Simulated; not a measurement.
# NaZn3As3, r2SCAN: a self-consistent calculation at fixed positions

Program: an electronic-structure code (development build), plane waves with its own PAW datasets. The cell is a crystal's, with a point defect. It was generated, and needn't be a real material.

## Input

Lengths are in Å, energies in eV and positions fractional. Keys for the starting density, mixing and convergence are left out.

```yaml
crystal:
  lattice:
    - [1.94457, 3.59346, -0.007009]
    - [-2.199673, 3.740744, 0.042405]
    - [-0.04478, -2.391047, 11.019337]
  atoms:
    - { symbol: Na, position: [0.444233, 0.442966, 0.520048] }
    - { symbol: Zn, position: [0.06438, 0.011367, 0.241737] }
    - { symbol: Zn, position: [0.872124, 0.022219, 0.733058] }
    - { symbol: Zn, position: [0.653567, 0.662232, 0.117158] }
    - { symbol: As, position: [0.245308, 0.356638, 0.681232] }
    - { symbol: As, position: [0.730023, 0.763387, 0.29308] }
    - { symbol: As, position: [0.97714, 0.972408, 0.994223] }
kpoints:
  mp_grid: { grid: [5, 5, 2], shift: [0.0, 0.0, 0.0] }
magnetization:
  spin_polarized: false
scf:
  occupations: { method: fermi_dirac, width: 0.0129 }
  lower_state_search: "off"
hamiltonian:
  pseudopotentials: { kind: paw }
  xc: r2scan
basis:
  ecutwfc: 500
```

## Result

- Free energy: -26057.3963 eV per cell, -3722.4852 eV per atom (its zero depends on the PAW datasets)
- Energy extrapolated to zero smearing: -26057.3952 eV per cell
- Valence electrons: 90
- k-points at the start of the run: 26
- Spin: not polarised

Electrons near each atom are the smooth valence density's integral over a sphere (radii in Å: Na 1.40, Zn 1.40, As 1.40). The spheres may overlap, only waves up to 11 Å⁻¹ are summed, and the values aren't ionic charges.

| Atom | Electrons |
|---|---|
| Na 1 | 8.41 |
| Zn 2 | 11.39 |
| Zn 3 | 11.30 |
| Zn 4 | 11.79 |
| As 5 | 14.22 |
| As 6 | 14.62 |
| As 7 | 13.76 |

Long-wave Fourier components of the smooth valence density, as its integral over the cell times exp(-iG·r), in electrons:

| h k l | d, Å | Re | Im |
|---|---|---|---|
| 0 0 1 | 11.028 | 3.90 | -6.96 |
| 0 0 2 | 5.514 | -18.9 | -18.1 |
| 0 1 0 | 3.701 | 11.9 | 7.81 |
| 0 0 3 | 3.676 | 19.7 | 1.60 |
| 1 1 -1 | 3.635 | 31.9 | -16.2 |
| 0 1 -1 | 3.604 | -8.81 | 15.6 |
| 1 1 0 | 3.580 | 7.27 | 7.38 |
| 1 0 0 | 3.472 | 12.6 | 9.44 |
| 1 0 -1 | 3.433 | -2.30 | 7.70 |
| 0 1 1 | 3.420 | 40.1 | 6.25 |
| 1 1 -2 | 3.337 | 16.3 | 0.13 |
| 1 1 1 | 3.214 | -13.3 | -5.46 |
| 0 1 -2 | 3.205 | -4.56 | -11.2 |
| 1 0 1 | 3.203 | 27.9 | 12.3 |

This state isn't known to be the ground state.
